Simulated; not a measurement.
# CrRb2F6, a composed functional +U: a self-consistent calculation at fixed positions

Program: an electronic-structure code (development build), plane waves with its own PAW datasets. The cell is a slab in vacuum. It was generated, and needn't be a real material.

## Input

Lengths are in Å, energies in eV and positions fractional. Keys for the starting density, mixing and convergence are left out.

```yaml
crystal:
  lattice:
    - [5.937555, 0.0, 0.0]
    - [0.096724, -6.050405, 0.0]
    - [0.0, 0.0, 21.08410299]
  atoms:
    - { symbol: Cr, position: [0.675904, 0.256225, 0.5048125] }
    - { symbol: Rb, position: [0.216437, 0.29068, 0.40314734] }
    - { symbol: Rb, position: [0.703012, 0.781945, 0.41527157] }
    - { symbol: F, position: [0.892662, 0.503759, 0.50808943] }
    - { symbol: F, position: [0.699954, 0.263755, 0.59685266] }
    - { symbol: F, position: [0.491946, 0.059143, 0.51028065] }
    - { symbol: F, position: [0.729497, 0.276059, 0.43218467] }
    - { symbol: F, position: [0.511086, 0.444811, 0.51325979] }
    - { symbol: F, position: [0.906882, 0.074499, 0.50230497] }
kpoints:
  mp_grid: { grid: [3, 3, 1], shift: [0.5, 0.5, 0.0] }
magnetization:
  spin_polarized: true
scf:
  occupations: { method: cold, width: 0.0217 }
hamiltonian:
  pseudopotentials: { kind: paw }
  xc: { exchange: { b88: 0.76, rpbe: 0.24 }, correlation: pbe }
  hubbard:
    projectors: all-electron-ortho-atomic
    sites: [{ species: Cr, l: d, u_eff: 1.69 }]
efield:
  axis: 3
  dipole_correction: true
basis:
  ecutwfc: 420
```

## Result

- Free energy: -14798.7999 eV per cell, -1644.3111 eV per atom (its zero depends on the PAW datasets)
- Energy extrapolated to zero smearing: -14798.7993 eV per cell
- Valence electrons: 74
- k-points at the start of the run: 5
- Spin: collinear
- Total spin moment of the cell: about 2.0 μB

Electrons near each atom are the smooth valence density's integral over a sphere (radii in Å: Cr 1.40, Rb 1.40, F 0.96). The spheres may overlap, only waves up to 11 Å⁻¹ are summed, and the values aren't ionic charges. The spin moments are the program's own, from other spheres that don't overlap.

| Atom | Electrons | Spin moment, μB |
|---|---|---|
| Cr 1 | 18.41 | 1.06 |
| Rb 2 | 7.44 | 0.01 |
| Rb 3 | 7.46 | 0.01 |
| F 4 | 6.69 | -0.01 |
| F 5 | 6.60 | -0.06 |
| F 6 | 6.82 | 0.03 |
| F 7 | 6.95 | 0.04 |
| F 8 | 6.98 | 0.02 |
| F 9 | 6.76 | -0.01 |

Eigenvalues of the Hubbard occupation matrices (spin up; spin down):

- Cr 1 3d: 0.32 0.36 0.37 0.74 0.95; 0.21 0.23 0.26 0.32 0.34

Long-wave Fourier components of the smooth valence density, as the integral over the cell of the density times exp(-iG·r), in electrons:

| h k l | d, Å | Re | Im |
|---|---|---|---|
| 0 0 1 | 21.084 | -68.5 | -6.13 |
| 0 0 2 | 10.542 | 54.5 | 9.41 |
| 0 0 3 | 7.028 | -37.3 | -8.89 |
| 0 1 0 | 6.050 | -3.31 | -32.8 |
| 1 0 0 | 5.937 | -11.2 | 31.7 |
| 0 1 1 | 5.816 | 4.39 | 30.5 |
| 0 1 -1 | 5.816 | 1.51 | 30.5 |
| 1 0 1 | 5.715 | 8.63 | -31.4 |
| 1 0 -1 | 5.715 | 12.6 | -28.7 |
| 0 0 4 | 5.271 | 22.7 | 5.24 |
| 0 1 2 | 5.248 | -4.34 | -24.5 |
| 0 1 -2 | 5.248 | 0.31 | -24.6 |
| 1 0 2 | 5.173 | -6.43 | 27.8 |
| 1 0 -2 | 5.173 | -11.6 | 23.1 |

This state isn't known to be the ground state.
